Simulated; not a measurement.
# Ba2WO6Fe, r2SCAN +U: a self-consistent calculation at fixed positions

Program: an electronic-structure code (development build), plane waves with its own PAW datasets. The cell is a slab in vacuum. It was generated, and needn't be a real material.

## Input

Lengths are in Å, energies in eV and positions fractional. Keys for the starting density, mixing and convergence are left out.

```yaml
crystal:
  lattice:
    - [5.786573, 0.0, 0.0]
    - [-2.722637, 4.89597, 0.0]
    - [0.0, 0.0, 20.588067]
  atoms:
    - { symbol: Ba, position: [0.55986, 0.401587, 0.52855325] }
    - { symbol: Ba, position: [0.198811, 0.788815, 0.42212184] }
    - { symbol: W, position: [0.872097, 0.080384, 0.47471529], spin: 4.35 }
    - { symbol: O, position: [0.009334, 0.94531, 0.5363875] }
    - { symbol: O, position: [0.197431, 0.306679, 0.41286052] }
    - { symbol: O, position: [0.688378, 0.266002, 0.41489481] }
    - { symbol: O, position: [0.501426, 0.886673, 0.52154229] }
    - { symbol: O, position: [0.058388, 0.414485, 0.53181564] }
    - { symbol: O, position: [0.750384, 0.814482, 0.4185791] }
    - { symbol: Fe, position: [0.207946, 0.783147, 0.58713948], spin: 2.59 }
kpoints:
  mp_grid: { grid: [4, 4, 1], shift: [0.5, 0.5, 0.0] }
magnetization:
  spin_polarized: true
scf:
  occupations: { method: fermi_dirac }
  lower_state_search: "off"
hamiltonian:
  pseudopotentials: { kind: paw }
  xc: r2scan
  hubbard:
    projectors: all-electron-ortho-atomic
    sites:
      - { species: Fe, l: d, u_eff: 1.84 }
      - { species: W, l: d, u_eff: 1.08 }
efield:
  axis: 3
  dipole_correction: true
basis:
  ecutwfc: 500
```

## Result

- Free energy: -30224.8631 eV per cell, -3022.4863 eV per atom (its zero depends on the PAW datasets)
- Valence electrons: 86
- Spin: collinear
- Total spin moment of the cell: about 4.0 μB

Electrons near each atom are the smooth valence density's integral over a sphere (radii in Å: Ba 1.40, W 1.40, O 0.95, Fe 1.40). The spheres may overlap, only waves up to 11 Å⁻¹ are summed, and the values aren't ionic charges. The spin moments are the program's own, from other spheres that don't overlap.

| Atom | Electrons | Spin moment, μB |
|---|---|---|
| Ba 1 | 7.38 | 0.00 |
| Ba 2 | 7.39 | 0.00 |
| W 3 | 13.30 | 0.03 |
| O 4 | 5.80 | 0.04 |
| O 5 | 5.54 | -0.14 |
| O 6 | 5.53 | -0.23 |
| O 7 | 5.71 | 0.07 |
| O 8 | 5.69 | 0.04 |
| O 9 | 5.79 | 0.00 |
| Fe 10 | 15.12 | 3.31 |

Long-wave Fourier components of the smooth valence density, as its integral over the cell times exp(-iG·r), in electrons:

| h k l | d, Å | Re | Im |
|---|---|---|---|
| 0 0 1 | 20.588 | -78.3 | -2.61 |
| 0 0 2 | 10.294 | 57.9 | 3.83 |
| 0 0 3 | 6.863 | -31.3 | -2.82 |
| 0 0 4 | 5.147 | 6.32 | -0.33 |
| 1 0 0 | 5.057 | 11.8 | -6.26 |
| 1 0 1 | 4.911 | -2.92 | 4.83 |
| 1 0 -1 | 4.911 | -18.8 | 3.89 |
| 1 -1 0 | 4.905 | -9.42 | 4.17 |
| 0 1 0 | 4.896 | 12.5 | 7.59 |
| 1 -1 1 | 4.772 | 12.5 | -11.0 |
| 1 -1 -1 | 4.772 | 2.94 | 1.14 |
| 0 1 1 | 4.763 | -19.5 | -6.38 |
| 0 1 -1 | 4.763 | -4.10 | -5.50 |
| 1 0 2 | 4.539 | -5.50 | -0.16 |

This state isn't known to be the ground state.
